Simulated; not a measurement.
# Ba8Zn8S8O8, a composed functional: a self-consistent calculation at fixed positions

Program: an electronic-structure code (development build), plane waves with its own PAW datasets. The cell is disordered. It was generated, and needn't be a real material.

## Input

Lengths are in Å, energies in eV and positions fractional. Keys for the starting density, mixing and convergence are left out.

```yaml
crystal:
  lattice:
    - [8.13746, -0.014684, 0.107178]
    - [-2.34827, 8.889116, 1.611895]
    - [2.137337, -0.250845, 9.366215]
  atoms:
    - { symbol: Ba, position: [0.983414, 0.361949, 0.5849] }
    - { symbol: Ba, position: [0.838037, 0.805508, 0.014605] }
    - { symbol: Ba, position: [0.410695, 0.325165, 0.662975] }
    - { symbol: Ba, position: [0.275474, 0.688561, 0.685298] }
    - { symbol: Ba, position: [0.157885, 0.400622, 0.164796] }
    - { symbol: Ba, position: [0.874606, 0.038826, 0.396507] }
    - { symbol: Ba, position: [0.736944, 0.417133, 0.94089] }
    - { symbol: Ba, position: [0.275621, 0.901663, 0.338647] }
    - { symbol: Zn, position: [0.627893, 0.642011, 0.735298] }
    - { symbol: Zn, position: [0.946908, 0.807327, 0.662249] }
    - { symbol: Zn, position: [0.587228, 0.012404, 0.012831] }
    - { symbol: Zn, position: [0.722082, 0.357838, 0.388054] }
    - { symbol: Zn, position: [0.342401, 0.933822, 0.885452] }
    - { symbol: Zn, position: [0.38488, 0.177203, 0.09776] }
    - { symbol: Zn, position: [0.650855, 0.958992, 0.723151] }
    - { symbol: Zn, position: [0.886958, 0.137296, 0.072706] }
    - { symbol: S, position: [0.232925, 0.191954, 0.439986] }
    - { symbol: S, position: [0.915698, 0.615157, 0.333519] }
    - { symbol: S, position: [0.882898, 0.097135, 0.824464] }
    - { symbol: S, position: [0.138479, 0.089897, 0.901594] }
    - { symbol: S, position: [0.509331, 0.398551, 0.24501] }
    - { symbol: S, position: [0.081522, 0.337038, 0.879208] }
    - { symbol: S, position: [0.62732, 0.193619, 0.21927] }
    - { symbol: S, position: [0.375436, 0.52942, 0.41464] }
    - { symbol: O, position: [0.649268, 0.571516, 0.332484] }
    - { symbol: O, position: [0.471643, 0.668327, 0.978627] }
    - { symbol: O, position: [0.15428, 0.936453, 0.751919] }
    - { symbol: O, position: [0.514148, 0.169423, 0.871032] }
    - { symbol: O, position: [0.089546, 0.083277, 0.651667] }
    - { symbol: O, position: [0.716079, 0.77562, 0.314263] }
    - { symbol: O, position: [0.16623, 0.59606, 0.364125] }
    - { symbol: O, position: [0.425171, 0.470597, 0.904767] }
kpoints:
  mp_grid: { grid: [3, 2, 2], shift: [0.5, 0.0, 0.0] }
magnetization:
  spin_polarized: false
scf:
  occupations: { method: fermi_dirac }
  lower_state_search: "off"
hamiltonian:
  pseudopotentials: { kind: paw }
  xc: { exchange: r2scan, correlation: pbesol }
basis:
  ecutwfc: 500
```

## Result

- Free energy: -86261.6470 eV per cell, -2695.6765 eV per atom (its zero depends on the PAW datasets)
- Energy extrapolated to zero smearing: -86261.4658 eV per cell
- Valence electrons: 272
- k-points at the start of the run: 8
- Spin: not polarised

Electrons near each atom are the smooth valence density's integral over a sphere (radii in Å: Ba 1.40, Zn 1.40, S 1.32, O 0.95). The spheres may overlap, only waves up to 11 Å⁻¹ are summed, and the values aren't ionic charges.

| Atom | Electrons |
|---|---|
| Ba 1 | 7.44 |
| Ba 2 | 7.41 |
| Ba 3 | 7.43 |
| Ba 4 | 7.39 |
| Ba 5 | 7.39 |
| Ba 6 | 7.41 |
| Ba 7 | 7.44 |
| Ba 8 | 7.37 |
| Zn 9 | 11.13 |
| Zn 10 | 11.12 |
| Zn 11 | 11.31 |
| Zn 12 | 11.32 |
| Zn 13 | 11.20 |
| Zn 14 | 11.26 |
| Zn 15 | 11.15 |
| Zn 16 | 11.49 |
| S 17 | 5.36 |
| S 18 | 5.20 |
| S 19 | 5.54 |
| S 20 | 5.42 |
| S 21 | 5.44 |
| S 22 | 5.52 |
| S 23 | 5.47 |
| S 24 | 5.35 |
| O 25 | 5.49 |
| O 26 | 5.35 |
| O 27 | 5.54 |
| O 28 | 5.59 |
| O 29 | 5.51 |
| O 30 | 5.44 |
| O 31 | 5.56 |
| O 32 | 5.48 |

Long-wave Fourier components of the smooth valence density, as the integral over the cell of the density times exp(-iG·r), in electrons:

| h k l | d, Å | Re | Im |
|---|---|---|---|
| 0 0 1 | 9.226 | 18.1 | 17.5 |
| 0 1 0 | 8.925 | 17.9 | -16.0 |
| 1 0 0 | 7.592 | -14.9 | 11.6 |
| 0 1 1 | 6.981 | 7.27 | 6.63 |
| 1 0 1 | 6.823 | -16.4 | 3.48 |
| 1 -1 0 | 6.801 | 16.0 | -0.50 |
| 0 1 -1 | 5.967 | 46.7 | -38.4 |
| 1 -1 1 | 5.819 | -14.0 | 18.4 |
| 1 0 -1 | 5.219 | -33.4 | 0.30 |
| 1 -1 -1 | 5.184 | -1.96 | -3.70 |
| 1 1 0 | 5.118 | 5.24 | 0.25 |
| 1 1 1 | 5.095 | -3.53 | 1.32 |
| 0 0 2 | 4.613 | -12.3 | 21.3 |
| 1 0 2 | 4.513 | 0.34 | -16.6 |

This state isn't known to be the ground state.
